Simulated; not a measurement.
# La2Au2Ge2, PBE: a self-consistent calculation at fixed positions

Program: an electronic-structure code (development build), plane waves with its own PAW datasets. The cell matches entry 1510164 of the Crystallography Open Database, at 1.002 times its volume per atom.

## Input

Lengths are in Å, energies in eV and positions fractional. Keys for the starting density, mixing and convergence are left out.

```yaml
crystal:
  lattice:
    - [4.46469, 0.0, 0.0]
    - [-2.232345, 3.866539, 0.0]
    - [0.0, 0.0, 8.165419]
  atoms:
    - { symbol: La, position: [0.0, 0.0, 0.0096] }
    - { symbol: La, position: [0.0, 0.0, 0.5096] }
    - { symbol: Au, position: [0.3333, 0.6667, 0.25] }
    - { symbol: Au, position: [0.6666, 0.3333, 0.75] }
    - { symbol: Ge, position: [0.3333, 0.6667, 0.7773] }
    - { symbol: Ge, position: [0.6666, 0.3333, 0.2773] }
kpoints:
  mp_grid: { grid: [5, 5, 3], shift: [0.0, 0.0, 0.0] }
magnetization:
  spin_polarized: false
scf:
  occupations: { method: gaussian, width: 0.1203 }
  lower_state_search: "off"
hamiltonian:
  pseudopotentials: { kind: paw }
  xc: pbe
basis:
  ecutwfc: 420
```

## Result

- Free energy: -47394.0675 eV per cell, -7899.0113 eV per atom (its zero depends on the PAW datasets)
- Energy extrapolated to zero smearing: -47394.0577 eV per cell
- Valence electrons: 88
- k-points at the start of the run: 24
- Spin: not polarised

Electrons near each atom are the smooth valence density's integral over a sphere (radii in Å: La 1.40, Au 1.40, Ge 1.40). The spheres may overlap, only waves up to 11 Å⁻¹ are summed, and the values aren't ionic charges.

| Atom | Electrons |
|---|---|
| La 1 | 8.20 |
| La 2 | 8.20 |
| Au 3 | 18.00 |
| Au 4 | 18.00 |
| Ge 5 | 13.11 |
| Ge 6 | 13.11 |

Long-wave Fourier components of the smooth valence density, as its integral over the cell times exp(-iG·r), in electrons:

| h k l | d, Å | Re | Im |
|---|---|---|---|
| 0 0 2 | 4.083 | -38.0 | 6.13 |
| 0 1 0 | 3.866 | -13.7 | 0.00 |
| 1 0 0 | 3.866 | -13.7 | -0.01 |
| 1 -1 0 | 3.866 | -13.7 | -0.01 |
| 0 1 1 | 3.495 | 4.87 | 3.17 |
| 0 1 -1 | 3.495 | -4.87 | 3.17 |
| 1 0 1 | 3.494 | -4.87 | -3.18 |
| 1 0 -1 | 3.494 | 4.87 | -3.17 |
| 1 -1 1 | 3.494 | 4.87 | 3.18 |
| 1 -1 -1 | 3.494 | -4.87 | 3.17 |
| 0 1 2 | 2.807 | 26.7 | -3.99 |
| 0 1 -2 | 2.807 | 26.7 | 3.99 |
| 1 0 2 | 2.807 | 26.7 | -3.99 |
| 1 0 -2 | 2.807 | 26.7 | 4.00 |

This state isn't known to be the ground state.
